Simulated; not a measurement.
# RbAlF5, a composed functional: a self-consistent calculation at fixed positions

Program: an electronic-structure code (development build), plane waves with its own PAW datasets. The cell is a known structure type with other elements put in, at an estimated volume. It was generated, and needn't be a real material.

## Input

Lengths are in Å, energies in eV and positions fractional. Keys for the starting density, mixing and convergence are left out.

```yaml
crystal:
  lattice:
    - [0.0, 0.0, 3.956341]
    - [4.057957, -3.418667, 1.97817]
    - [4.057957, 3.418667, -1.97817]
  atoms:
    - { symbol: Rb, position: [0.0, 0.0, 0.0] }
    - { symbol: Al, position: [0.0, 0.5, 0.5] }
    - { symbol: F, position: [0.0, 0.74, 0.74] }
    - { symbol: F, position: [0.0, 0.26, 0.26] }
    - { symbol: F, position: [0.5, 0.5, 0.5] }
    - { symbol: F, position: [0.71, 0.79, 0.21] }
    - { symbol: F, position: [0.29, 0.21, 0.79] }
kpoints:
  mp_grid: { grid: [4, 2, 2], shift: [0, 0, 0] }
magnetization:
  spin_polarized: false
scf:
  occupations: { method: fermi_dirac }
hamiltonian:
  pseudopotentials: { kind: paw }
  xc:
    exchange: pbe
    correlation: pbe
    exx: { coeff: 0.31, omega: 0.26 }
basis:
  ecutwfc: 420
```

## Result

The hybrid ran on the mesh above. Its free energy and density were then corrected to a 5×4×4 mesh, by adding the change that a PBE run showed between the two meshes.

- Free energy: -7850.1889 eV per cell, -1121.4556 eV per atom (its zero depends on the PAW datasets)
- Valence electrons: 47
- k-points at the start of the run: 9
- Spin: not polarised

Electrons near each atom are the smooth valence density's integral over a sphere (radii in Å: Rb 1.40, Al 1.40, F 0.96). The spheres may overlap, only waves up to 11 Å⁻¹ are summed, and the values aren't ionic charges.

| Atom | Electrons |
|---|---|
| Rb 1 | 7.66 |
| Al 2 | 2.61 |
| F 3 | 6.69 |
| F 4 | 6.69 |
| F 5 | 6.77 |
| F 6 | 6.73 |
| F 7 | 6.73 |

Long-wave Fourier components of the smooth valence density, as its integral over the cell times exp(-iG·r), in electrons:

| h k l | d, Å | Re | Im |
|---|---|---|---|
| 0 0 1 | 5.229 | 1.19 | 0.00 |
| 0 1 0 | 5.229 | 1.19 | 0.00 |
| 0 1 1 | 4.058 | 12.9 | 0.00 |
| 1 0 -1 | 3.556 | -2.32 | 0.00 |
| 1 1 0 | 3.556 | -2.32 | 0.00 |
| 1 0 0 | 3.424 | 8.17 | 0.00 |
| 1 1 -1 | 3.424 | 8.17 | 0.00 |
| 0 1 -1 | 3.419 | 12.4 | 0.00 |
| 1 0 -2 | 2.617 | -14.1 | 0.00 |
| 1 1 1 | 2.617 | -14.1 | 0.00 |
| 1 2 0 | 2.617 | -14.1 | 0.00 |
| 1 -1 -1 | 2.617 | -14.1 | 0.00 |
| 0 0 2 | 2.615 | -10.4 | 0.00 |
| 0 2 0 | 2.615 | -10.4 | 0.00 |

This state isn't known to be the ground state.
